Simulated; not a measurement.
# BaSi6, r2SCAN: a self-consistent calculation at fixed positions

Program: an electronic-structure code (development build), plane waves with its own PAW datasets. The cell is a known structure type with other elements put in, then strained and with its atoms displaced. It was generated, and needn't be a real material.

## Input

Lengths are in Å, energies in eV and positions fractional. Keys for the starting density, mixing and convergence are left out.

```yaml
crystal:
  lattice:
    - [5.218517, 0.035883, -0.034647]
    - [0.035883, 5.217624, 0.067561]
    - [-0.034647, 0.067561, 5.184406]
  atoms:
    - { symbol: Ba, position: [0.9996, 0.006136, 0.998998] }
    - { symbol: Si, position: [0.206565, 0.489283, 0.498708] }
    - { symbol: Si, position: [0.494805, 0.205782, 0.504402] }
    - { symbol: Si, position: [0.779474, 0.492905, 0.500025] }
    - { symbol: Si, position: [0.495915, 0.800806, 0.50487] }
    - { symbol: Si, position: [0.497334, 0.500157, 0.206242] }
    - { symbol: Si, position: [0.496943, 0.498107, 0.793474] }
kpoints:
  mp_grid: { grid: [4, 4, 4], shift: [0.5, 0.5, 0.0] }
magnetization:
  spin_polarized: false
scf:
  occupations: { method: fermi_dirac }
  lower_state_search: "off"
hamiltonian:
  pseudopotentials: { kind: paw }
  xc: r2scan
basis:
  ecutwfc: 500
```

## Result

- Free energy: -9790.8664 eV per cell, -1398.6952 eV per atom (its zero depends on the PAW datasets)
- Energy extrapolated to zero smearing: -9790.8081 eV per cell
- Valence electrons: 34
- k-points at the start of the run: 32
- Spin: not polarised

Electrons near each atom are the smooth valence density's integral over a sphere (radii in Å: Ba 1.40, Si 1.40). The spheres may overlap, only waves up to 11 Å⁻¹ are summed, and the values aren't ionic charges.

| Atom | Electrons |
|---|---|
| Ba 1 | 7.31 |
| Si 2 | 4.42 |
| Si 3 | 4.59 |
| Si 4 | 4.50 |
| Si 5 | 4.38 |
| Si 6 | 4.46 |
| Si 7 | 4.51 |

Long-wave Fourier components of the smooth valence density, as its integral over the cell times exp(-iG·r), in electrons:

| h k l | d, Å | Re | Im |
|---|---|---|---|
| 1 0 0 | 5.218 | -2.93 | -0.18 |
| 0 1 0 | 5.216 | -2.52 | -0.64 |
| 0 0 1 | 5.183 | -2.74 | 0.18 |
| 0 1 1 | 3.725 | 6.28 | 0.12 |
| 1 1 0 | 3.715 | 6.32 | -0.18 |
| 1 0 -1 | 3.702 | 6.48 | 0.14 |
| 1 -1 0 | 3.663 | 6.31 | 0.18 |
| 1 0 1 | 3.652 | 6.35 | -0.02 |
| 0 1 -1 | 3.629 | 6.03 | -0.02 |
| 1 1 1 | 3.032 | 5.10 | -0.05 |
| 1 -1 -1 | 3.032 | 5.02 | 0.18 |
| 1 1 -1 | 3.007 | 5.00 | -0.07 |
| 1 -1 1 | 2.953 | 4.68 | 0.19 |
| 2 0 0 | 2.609 | 4.18 | 0.03 |

This state isn't known to be the ground state.
